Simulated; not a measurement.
# Te4In2Ag2, PBE: a self-consistent calculation at fixed positions

Program: an electronic-structure code (development build), plane waves with its own PAW datasets. The cell is strained, with displaced atoms. It was generated, and needn't be a real material.

## Input

Lengths are in Å, energies in eV and positions fractional. Keys for the starting density, mixing and convergence are left out.

```yaml
crystal:
  lattice:
    - [0.075798, 6.758204, 0.052657]
    - [6.338079, 0.075798, -0.03122]
    - [3.237545, 3.365379, -6.472886]
  atoms:
    - { symbol: Te, position: [0.345702, 0.43473, 0.772] }
    - { symbol: Te, position: [0.630286, 0.10439, 0.272308] }
    - { symbol: Te, position: [0.872369, 0.895219, 0.755355] }
    - { symbol: Te, position: [0.108528, 0.663028, 0.276482] }
    - { symbol: In, position: [0.505722, 0.554636, 0.995216] }
    - { symbol: In, position: [0.271969, 0.732154, 0.507503] }
    - { symbol: Ag, position: [0.970951, 0.9974, 0.005255] }
    - { symbol: Ag, position: [0.79844, 0.271685, 0.452883] }
kpoints:
  mp_grid: { grid: [3, 3, 3], shift: [0.5, 0.5, 0.0] }
magnetization:
  spin_polarized: false
scf:
  occupations: { method: fermi_dirac }
  lower_state_search: "off"
hamiltonian:
  pseudopotentials: { kind: paw }
  xc: pbe
basis:
  ecutwfc: 420
```

## Result

- Free energy: -54297.3082 eV per cell, -6787.1635 eV per atom (its zero depends on the PAW datasets)
- Energy extrapolated to zero smearing: -54297.3064 eV per cell
- Valence electrons: 128
- k-points at the start of the run: 14
- Spin: not polarised

Electrons near each atom are the smooth valence density's integral over a sphere (radii in Å: Te 1.40, In 1.40, Ag 1.40). The spheres may overlap, only waves up to 11 Å⁻¹ are summed, and the values aren't ionic charges.

| Atom | Electrons |
|---|---|
| Te 1 | 14.27 |
| Te 2 | 14.15 |
| Te 3 | 14.17 |
| Te 4 | 14.16 |
| In 5 | 11.38 |
| In 6 | 11.65 |
| Ag 7 | 18.06 |
| Ag 8 | 18.02 |

Long-wave Fourier components of the smooth valence density, as its integral over the cell times exp(-iG·r), in electrons:

| h k l | d, Å | Re | Im |
|---|---|---|---|
| 0 0 1 | 6.483 | -1.12 | -4.49 |
| 1 0 0 | 6.031 | 12.4 | 8.73 |
| 1 0 1 | 5.953 | 9.26 | -4.17 |
| 0 1 1 | 5.715 | 3.12 | 2.32 |
| 0 1 0 | 5.671 | 5.11 | 4.14 |
| 1 1 1 | 4.676 | -0.47 | 3.81 |
| 1 -1 0 | 4.569 | -1.31 | 16.9 |
| 1 1 0 | 3.799 | 48.5 | 37.6 |
| 1 1 2 | 3.786 | 31.9 | -41.8 |
| 1 -1 -1 | 3.767 | 58.7 | -43.4 |
| 1 -1 1 | 3.704 | 40.8 | 46.5 |
| 1 0 -1 | 3.667 | -5.09 | -0.90 |
| 1 0 2 | 3.615 | -1.00 | 5.95 |
| 0 1 2 | 3.587 | 9.59 | -8.80 |

This state isn't known to be the ground state.
